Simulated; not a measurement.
# C3O2Cl6, r2SCAN50: a self-consistent calculation at fixed positions

Program: an electronic-structure code (development build), plane waves with its own PAW datasets. The system is an isolated atom, molecule or cluster in a periodic box.

## Input

Lengths are in Å, energies in eV and positions fractional. Keys for the starting density, mixing and convergence are left out.

```yaml
crystal:
  lattice:
    - [13.724908, 0.0, 0.0]
    - [0.0, 14.408446, 0.0]
    - [0.0, 0.0, 13.385224]
  atoms:
    - { symbol: C, position: [0.542855969, 0.559824207, 0.537632222] }
    - { symbol: C, position: [0.454670474, 0.536788423, 0.47905642] }
    - { symbol: O, position: [0.454673058, 0.437102527, 0.477351765] }
    - { symbol: C, position: [0.498201469, 0.412506963, 0.571704458] }
    - { symbol: O, position: [0.547585561, 0.49067033, 0.615619038] }
    - { symbol: Cl, position: [0.531238988, 0.672166842, 0.596972733] }
    - { symbol: Cl, position: [0.655839849, 0.552759918, 0.472620721] }
    - { symbol: Cl, position: [0.462529828, 0.580851243, 0.352894071] }
    - { symbol: Cl, position: [0.344160151, 0.570224055, 0.530125792] }
    - { symbol: Cl, position: [0.408031769, 0.362645005, 0.647105929] }
    - { symbol: Cl, position: [0.589886987, 0.327833158, 0.548884983] }
kpoints:
  mp_grid: { grid: [1, 1, 1], shift: [0, 0, 0] }
magnetization:
  spin_polarized: false
scf:
  occupations: { method: fermi_dirac }
hamiltonian:
  pseudopotentials: { kind: paw }
  xc: r2scan50
total_charge: 1
basis:
  ecutwfc: 500
```

## Result

- Free energy: -8377.1748 eV per cell, -761.5613 eV per atom (its zero depends on the PAW datasets)
- Valence electrons: 65
- k-points at the start of the run: 1
- Spin: not polarised

Electrons near each atom are the smooth valence density's integral over a sphere (radii in Å: C 1.06, O 0.95, Cl 1.28). The spheres may overlap, only waves up to 11 Å⁻¹ are summed, and the values aren't ionic charges.

| Atom | Electrons |
|---|---|
| C 1 | 4.54 |
| C 2 | 4.62 |
| O 3 | 5.96 |
| C 4 | 4.62 |
| O 5 | 5.94 |
| Cl 6 | 6.25 |
| Cl 7 | 6.26 |
| Cl 8 | 6.21 |
| Cl 9 | 6.32 |
| Cl 10 | 6.29 |
| Cl 11 | 6.27 |

Long-wave Fourier components of the smooth valence density, as its integral over the cell times exp(-iG·r), in electrons:

| h k l | d, Å | Re | Im |
|---|---|---|---|
| 0 1 0 | 14.408 | -50.6 | 0.84 |
| 1 0 0 | 13.725 | -54.0 | -0.30 |
| 0 0 1 | 13.385 | -53.9 | 11.0 |
| 1 1 0 | 9.938 | 41.7 | 0.92 |
| 1 -1 0 | 9.938 | 42.0 | 1.18 |
| 0 1 1 | 9.807 | 47.5 | -7.31 |
| 0 1 -1 | 9.807 | 37.1 | 5.49 |
| 1 0 1 | 9.583 | 44.3 | -10.3 |
| 1 0 -1 | 9.583 | 44.4 | 8.63 |
| 1 1 1 | 7.979 | -39.3 | 3.65 |
| 1 1 -1 | 7.979 | -30.9 | -4.19 |
| 1 -1 1 | 7.979 | -29.7 | 6.86 |
| 1 -1 -1 | 7.979 | -38.2 | -7.29 |
| 0 2 0 | 7.204 | 21.0 | -3.67 |

This state isn't known to be the ground state.
